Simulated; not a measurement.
# In2Sb4S8Br2, LDA: a self-consistent calculation at fixed positions

Program: an electronic-structure code (development build), plane waves with its own PAW datasets. The cell is strained, with displaced atoms. It was generated, and needn't be a real material.

## Input

Lengths are in Å, energies in eV and positions fractional. Keys for the starting density, mixing and convergence are left out.

```yaml
crystal:
  lattice:
    - [0.020684, 3.842808, 0.029464]
    - [10.011932, -1.867442, -0.061299]
    - [-4.326179, 1.820198, -10.143144]
  atoms:
    - { symbol: In, position: [0.340967, 0.102209, 0.433429] }
    - { symbol: In, position: [0.674988, 0.898061, 0.566727] }
    - { symbol: Sb, position: [0.038694, 0.310481, 0.213687] }
    - { symbol: Sb, position: [0.977907, 0.698669, 0.7835] }
    - { symbol: Sb, position: [0.700138, 0.324775, 0.907166] }
    - { symbol: Sb, position: [0.28587, 0.683016, 0.088956] }
    - { symbol: S, position: [0.207739, 0.08371, 0.653801] }
    - { symbol: S, position: [0.784359, 0.921819, 0.344003] }
    - { symbol: S, position: [0.299086, 0.503884, 0.874975] }
    - { symbol: S, position: [0.679051, 0.486034, 0.127321] }
    - { symbol: S, position: [0.104896, 0.173475, 0.975292] }
    - { symbol: S, position: [0.912807, 0.820766, 0.019072] }
    - { symbol: S, position: [0.456259, 0.132382, 0.210793] }
    - { symbol: S, position: [0.528587, 0.862532, 0.781426] }
    - { symbol: Br, position: [0.909567, 0.330195, 0.526592] }
    - { symbol: Br, position: [0.114403, 0.669294, 0.466551] }
kpoints:
  mp_grid: { grid: [5, 2, 2], shift: [0.0, 0.5, 0.5] }
magnetization:
  spin_polarized: false
scf:
  occupations: { method: fermi_dirac }
  lower_state_search: "off"
hamiltonian:
  pseudopotentials: { kind: paw }
  xc: lda
basis:
  ecutwfc: 420
```

## Result

- Free energy: -48608.2179 eV per cell, -3038.0136 eV per atom (its zero depends on the PAW datasets)
- Energy extrapolated to zero smearing: -48608.2174 eV per cell
- Valence electrons: 148
- k-points at the start of the run: 10
- Spin: not polarised

Electrons near each atom are the smooth valence density's integral over a sphere (radii in Å: In 1.40, Sb 1.40, S 1.32, Br 1.40). The spheres may overlap, only waves up to 11 Å⁻¹ are summed, and the values aren't ionic charges.

| Atom | Electrons |
|---|---|
| In 1 | 11.49 |
| In 2 | 11.47 |
| Sb 3 | 12.98 |
| Sb 4 | 13.05 |
| Sb 5 | 13.05 |
| Sb 6 | 13.04 |
| S 7 | 5.29 |
| S 8 | 5.29 |
| S 9 | 5.37 |
| S 10 | 5.35 |
| S 11 | 5.25 |
| S 12 | 5.31 |
| S 13 | 5.23 |
| S 14 | 5.31 |
| Br 15 | 6.03 |
| Br 16 | 6.03 |

Long-wave Fourier components of the smooth valence density, as its integral over the cell times exp(-iG·r), in electrons:

| h k l | d, Å | Re | Im |
|---|---|---|---|
| 0 0 1 | 10.177 | 9.79 | 0.21 |
| 0 1 0 | 9.236 | 2.42 | 0.17 |
| 0 1 -1 | 8.731 | -11.9 | -0.22 |
| 0 1 1 | 5.808 | -43.9 | 0.38 |
| 0 1 -2 | 5.438 | -5.38 | 0.46 |
| 0 0 2 | 5.088 | 8.91 | 0.13 |
| 0 2 -1 | 4.998 | -13.2 | 1.95 |
| 0 2 0 | 4.618 | -24.6 | 1.78 |
| 0 2 -2 | 4.366 | 3.57 | -1.48 |
| 0 1 2 | 3.867 | 15.3 | -0.44 |
| 1 0 0 | 3.766 | 10.3 | -2.11 |
| 1 -1 1 | 3.739 | 8.02 | -1.38 |
| 0 2 1 | 3.699 | -20.4 | -0.02 |
| 0 1 -3 | 3.680 | -18.5 | 2.11 |

This state isn't known to be the ground state.
